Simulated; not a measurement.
# Sc3SnHg, PBE: a self-consistent calculation at fixed positions

Program: an electronic-structure code (development build), plane waves with its own PAW datasets. The cell is a known structure type with other elements put in, then strained and with its atoms displaced. It was generated, and needn't be a real material.

## Input

Lengths are in Å, energies in eV and positions fractional. Keys for the starting density, mixing and convergence are left out.

```yaml
crystal:
  lattice:
    - [4.886386, 0.099811, 0.012308]
    - [0.099811, 4.921197, 0.101812]
    - [0.012308, 0.101812, 4.884317]
  atoms:
    - { symbol: Sc, position: [0.002303, 0.533413, 0.489939] }
    - { symbol: Sc, position: [0.511689, 0.031142, 0.488953] }
    - { symbol: Sc, position: [0.572014, 0.463575, 0.02142] }
    - { symbol: Sn, position: [0.017813, 0.017997, 0.997389] }
    - { symbol: Hg, position: [0.503088, 0.497009, 0.546634] }
kpoints:
  mp_grid: { grid: [4, 4, 4], shift: [0.0, 0.0, 0.0] }
magnetization:
  spin_polarized: false
scf:
  occupations: { method: fermi_dirac }
  lower_state_search: "off"
hamiltonian:
  pseudopotentials: { kind: paw }
  xc: pbe
basis:
  ecutwfc: 420
```

## Result

- Free energy: -26243.1547 eV per cell, -5248.6309 eV per atom (its zero depends on the PAW datasets)
- Energy extrapolated to zero smearing: -26243.0944 eV per cell
- Valence electrons: 67
- k-points at the start of the run: 36
- Spin: not polarised

Electrons near each atom are the smooth valence density's integral over a sphere (radii in Å: Sc 1.40, Sn 1.40, Hg 1.40). The spheres may overlap, only waves up to 11 Å⁻¹ are summed, and the values aren't ionic charges.

| Atom | Electrons |
|---|---|
| Sc 1 | 9.73 |
| Sc 2 | 9.77 |
| Sc 3 | 9.81 |
| Sn 4 | 12.19 |
| Hg 5 | 19.42 |

Long-wave Fourier components of the smooth valence density, as its integral over the cell times exp(-iG·r), in electrons:

| h k l | d, Å | Re | Im |
|---|---|---|---|
| 0 1 0 | 4.915 | -13.9 | -3.44 |
| 1 0 0 | 4.883 | -13.2 | 3.36 |
| 0 0 1 | 4.881 | -13.3 | 2.67 |
| 0 1 1 | 3.537 | 15.7 | -5.53 |
| 1 1 0 | 3.537 | 16.3 | -0.18 |
| 1 0 1 | 3.459 | 16.5 | -1.63 |
| 1 0 -1 | 3.446 | 15.7 | 4.31 |
| 1 -1 0 | 3.396 | 14.4 | -7.12 |
| 0 1 -1 | 3.394 | 15.5 | 0.55 |
| 1 1 1 | 2.909 | 14.0 | -2.50 |
| 1 -1 -1 | 2.822 | 13.3 | -5.09 |
| 1 1 -1 | 2.821 | 13.5 | -9.46 |
| 1 -1 1 | 2.754 | 12.0 | 2.26 |
| 0 2 0 | 2.458 | 30.8 | -2.84 |

This state isn't known to be the ground state.
